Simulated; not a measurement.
# EuF3Rb, LDA +U with spin-orbit coupling: a self-consistent calculation at fixed positions

Program: an electronic-structure code (development build), plane waves with its own PAW datasets. The cell is a known structure type with other elements put in, at an estimated volume. It was generated, and needn't be a real material.

## Input

Lengths are in Å, energies in eV and positions fractional. Keys for the starting density, mixing and convergence are left out.

```yaml
crystal:
  lattice:
    - [5.02104223, 0.0, 0.0]
    - [0.0, 5.02104223, 0.0]
    - [0.0, 0.0, 5.02104223]
  atoms:
    - { symbol: Eu, position: [0.0, 0.0, 0.0] }
    - { symbol: F, position: [0.5, 0.0, 0.0] }
    - { symbol: F, position: [0.0, 0.5, 0.0] }
    - { symbol: F, position: [0.0, 0.0, 0.5] }
    - { symbol: Rb, position: [0.5, 0.5, 0.5] }
kpoints:
  mp_grid: { grid: [4, 4, 4], shift: [0.0, 0.0, 0.0] }
magnetization:
  noncollinear: true
  spin_orbit: true
scf:
  occupations: { method: fermi_dirac, width: 0.0817 }
hamiltonian:
  pseudopotentials: { kind: paw_fr }
  xc: lda
  hubbard:
    projectors: all-electron-ortho-atomic
    sites: [{ species: Eu, l: f, u_eff: 6.33 }]
basis:
  ecutwfc: 420
```

## Result

- Free energy: -14127.1459 eV per cell, -2825.4292 eV per atom (its zero depends on the PAW datasets)
- Energy extrapolated to zero smearing: -14127.0873 eV per cell
- Valence electrons: 47
- k-points at the start of the run: 36 (the crystal's symmetry wasn't imposed)
- Spin: spinor wavefunctions, with every site's spin moment under 0.01 μB

Electrons near each atom are the smooth valence density's integral over a sphere (radii in Å: Eu 1.40, F 0.96, Rb 1.40). The spheres may overlap, only waves up to 11 Å⁻¹ are summed, and the values aren't ionic charges.

| Atom | Electrons |
|---|---|
| Eu 1 | 14.56 |
| F 2 | 6.63 |
| F 3 | 6.63 |
| F 4 | 6.63 |
| Rb 5 | 7.41 |

Eigenvalues of the Hubbard occupation matrices (spin and orbital together):

- Eu 1 4f: 0.00 0.00 0.00 0.00 0.00 0.00 0.28 0.28 1.00 1.00 1.00 1.00 1.00 1.00

Long-wave Fourier components of the smooth valence density, as its integral over the cell times exp(-iG·r), in electrons:

| h k l | d, Å | Re | Im |
|---|---|---|---|
| 0 0 1 | 5.021 | 13.3 | 0.00 |
| 0 1 0 | 5.021 | 13.3 | 0.00 |
| 1 0 0 | 5.021 | 13.3 | 0.00 |
| 0 1 1 | 3.550 | 9.97 | 0.00 |
| 0 1 -1 | 3.550 | 9.97 | 0.00 |
| 1 0 1 | 3.550 | 9.97 | 0.00 |
| 1 0 -1 | 3.550 | 9.97 | 0.00 |
| 1 1 0 | 3.550 | 9.97 | 0.00 |
| 1 -1 0 | 3.550 | 9.97 | 0.00 |
| 1 1 1 | 2.899 | -10.8 | 0.00 |
| 1 1 -1 | 2.899 | -10.8 | 0.00 |
| 1 -1 1 | 2.899 | -10.8 | 0.00 |
| 1 -1 -1 | 2.899 | -10.8 | 0.00 |
| 0 0 2 | 2.510 | 26.1 | 0.00 |

A later search on this cell and these settings reached a state 1396 meV per atom lower, so the state above isn't the ground state.
